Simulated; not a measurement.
# Ir3Ru3As3, BLYP: a self-consistent calculation at fixed positions

Program: an electronic-structure code (development build), plane waves with its own PAW datasets. The cell is a known structure type with other elements put in, then strained and with its atoms displaced. It was generated, and needn't be a real material.

## Input

Lengths are in Å, energies in eV and positions fractional. Keys for the starting density, mixing and convergence are left out.

```yaml
crystal:
  lattice:
    - [6.577252, 0.102868, 0.010755]
    - [-3.19954, 5.589036, 0.05344]
    - [0.005965, 0.037672, 3.641019]
  atoms:
    - { symbol: Ir, position: [0.610453, 0.003513, 0.501421] }
    - { symbol: Ir, position: [0.43913, 0.419965, 0.503409] }
    - { symbol: Ir, position: [0.00469, 0.598328, 0.529044] }
    - { symbol: Ru, position: [0.251189, 0.999635, 0.042559] }
    - { symbol: Ru, position: [0.760995, 0.755537, 0.978818] }
    - { symbol: Ru, position: [0.994034, 0.255222, 0.000442] }
    - { symbol: As, position: [0.031062, 0.006554, 0.515541] }
    - { symbol: As, position: [0.37151, 0.693774, 0.007582] }
    - { symbol: As, position: [0.671933, 0.320817, 0.019136] }
kpoints:
  mp_grid: { grid: [3, 3, 5], shift: [0.5, 0.5, 0.0] }
magnetization:
  spin_polarized: false
scf:
  occupations: { method: gaussian, width: 0.0821 }
  lower_state_search: "off"
hamiltonian:
  pseudopotentials: { kind: paw }
  xc: blyp
basis:
  ecutwfc: 420
```

## Result

- Free energy: -68156.2450 eV per cell, -7572.9161 eV per atom (its zero depends on the PAW datasets)
- Energy extrapolated to zero smearing: -68156.2280 eV per cell
- Valence electrons: 144
- k-points at the start of the run: 23
- Spin: not polarised

Electrons near each atom are the smooth valence density's integral over a sphere (radii in Å: Ir 1.40, Ru 1.40, As 1.40). The spheres may overlap, only waves up to 11 Å⁻¹ are summed, and the values aren't ionic charges.

| Atom | Electrons |
|---|---|
| Ir 1 | 16.04 |
| Ir 2 | 15.92 |
| Ir 3 | 15.93 |
| Ru 4 | 15.52 |
| Ru 5 | 15.43 |
| Ru 6 | 15.35 |
| As 7 | 14.96 |
| As 8 | 14.49 |
| As 9 | 14.60 |

Long-wave Fourier components of the smooth valence density, as its integral over the cell times exp(-iG·r), in electrons:

| h k l | d, Å | Re | Im |
|---|---|---|---|
| 1 0 0 | 5.759 | 2.11 | 3.48 |
| 0 1 0 | 5.638 | 6.66 | 1.05 |
| 1 -1 0 | 5.604 | 3.03 | -2.04 |
| 0 0 1 | 3.640 | 9.39 | 0.19 |
| 1 1 0 | 3.308 | 10.3 | -4.06 |
| 2 -1 0 | 3.287 | 2.52 | -6.59 |
| 1 -2 0 | 3.220 | 7.39 | -1.13 |
| 1 0 1 | 3.095 | -6.91 | 5.32 |
| 0 1 1 | 3.087 | -4.46 | -2.45 |
| 1 -1 -1 | 3.064 | -3.34 | 1.12 |
| 1 0 -1 | 3.059 | -1.02 | -1.83 |
| 1 -1 1 | 3.042 | -7.24 | 4.85 |
| 0 1 -1 | 3.030 | 1.31 | 2.57 |
| 2 0 0 | 2.879 | 12.1 | -3.31 |

This state isn't known to be the ground state.
